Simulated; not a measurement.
# Sn6Pd, BLYP: a self-consistent calculation at fixed positions

Program: an electronic-structure code (development build), plane waves with its own PAW datasets. The system is an isolated atom, molecule or cluster in a periodic box.

## Input

Lengths are in Å, energies in eV and positions fractional. Keys for the starting density, mixing and convergence are left out.

```yaml
crystal:
  lattice:
    - [13.950453, 0.0, 0.0]
    - [0.0, 13.950453, 0.0]
    - [0.0, 0.0, 13.950453]
  atoms:
    - { symbol: Sn, position: [0.342963853, 0.548827127, 0.392447613] }
    - { symbol: Sn, position: [0.342963853, 0.548827127, 0.607552387] }
    - { symbol: Sn, position: [0.5, 0.376059059, 0.654553153] }
    - { symbol: Sn, position: [0.657036147, 0.548827127, 0.392447613] }
    - { symbol: Sn, position: [0.657036147, 0.548827127, 0.607552387] }
    - { symbol: Sn, position: [0.5, 0.376059059, 0.345446847] }
    - { symbol: Pd, position: [0.5, 0.5, 0.5], spin: 1 }
kpoints:
  mp_grid: { grid: [1, 1, 1], shift: [0.0, 0.0, 0.0] }
magnetization:
  spin_polarized: true
scf:
  occupations: { method: fermi_dirac, width: 0.0921 }
hamiltonian:
  pseudopotentials: { kind: paw }
  xc: blyp
basis:
  ecutwfc: 420
```

## Result

- Free energy: -43227.7112 eV per cell, -6175.3873 eV per atom (its zero depends on the PAW datasets)
- Energy extrapolated to zero smearing: -43227.6011 eV per cell
- Valence electrons: 102
- k-points at the start of the run: 1
- Spin: collinear, with every site's spin moment under 0.01 μB

Electrons near each atom are the smooth valence density's integral over a sphere (radii in Å: Sn 1.40, Pd 1.40). The spheres may overlap, only waves up to 11 Å⁻¹ are summed, and the values aren't ionic charges.

| Atom | Electrons |
|---|---|
| Sn 1 | 12.10 |
| Sn 2 | 12.10 |
| Sn 3 | 12.04 |
| Sn 4 | 12.10 |
| Sn 5 | 12.10 |
| Sn 6 | 12.04 |
| Pd 7 | 17.37 |

Long-wave Fourier components of the smooth valence density, as its integral over the cell times exp(-iG·r), in electrons:

| h k l | d, Å | Re | Im |
|---|---|---|---|
| 0 0 1 | 13.950 | -75.2 | 0.00 |
| 0 1 0 | 13.950 | -88.6 | -2.57 |
| 1 0 0 | 13.950 | -74.6 | 0.00 |
| 0 1 1 | 9.864 | 66.9 | -2.03 |
| 0 1 -1 | 9.864 | 66.9 | -2.03 |
| 1 0 1 | 9.864 | 54.7 | 0.00 |
| 1 0 -1 | 9.864 | 54.7 | 0.00 |
| 1 1 0 | 9.864 | 63.5 | 9.68 |
| 1 -1 0 | 9.864 | 63.5 | -9.68 |
| 1 1 1 | 8.054 | -48.0 | -3.45 |
| 1 1 -1 | 8.054 | -48.0 | -3.45 |
| 1 -1 1 | 8.054 | -48.0 | 3.45 |
| 1 -1 -1 | 8.054 | -48.0 | 3.45 |
| 0 0 2 | 6.975 | 18.3 | 0.00 |

This state isn't known to be the ground state.
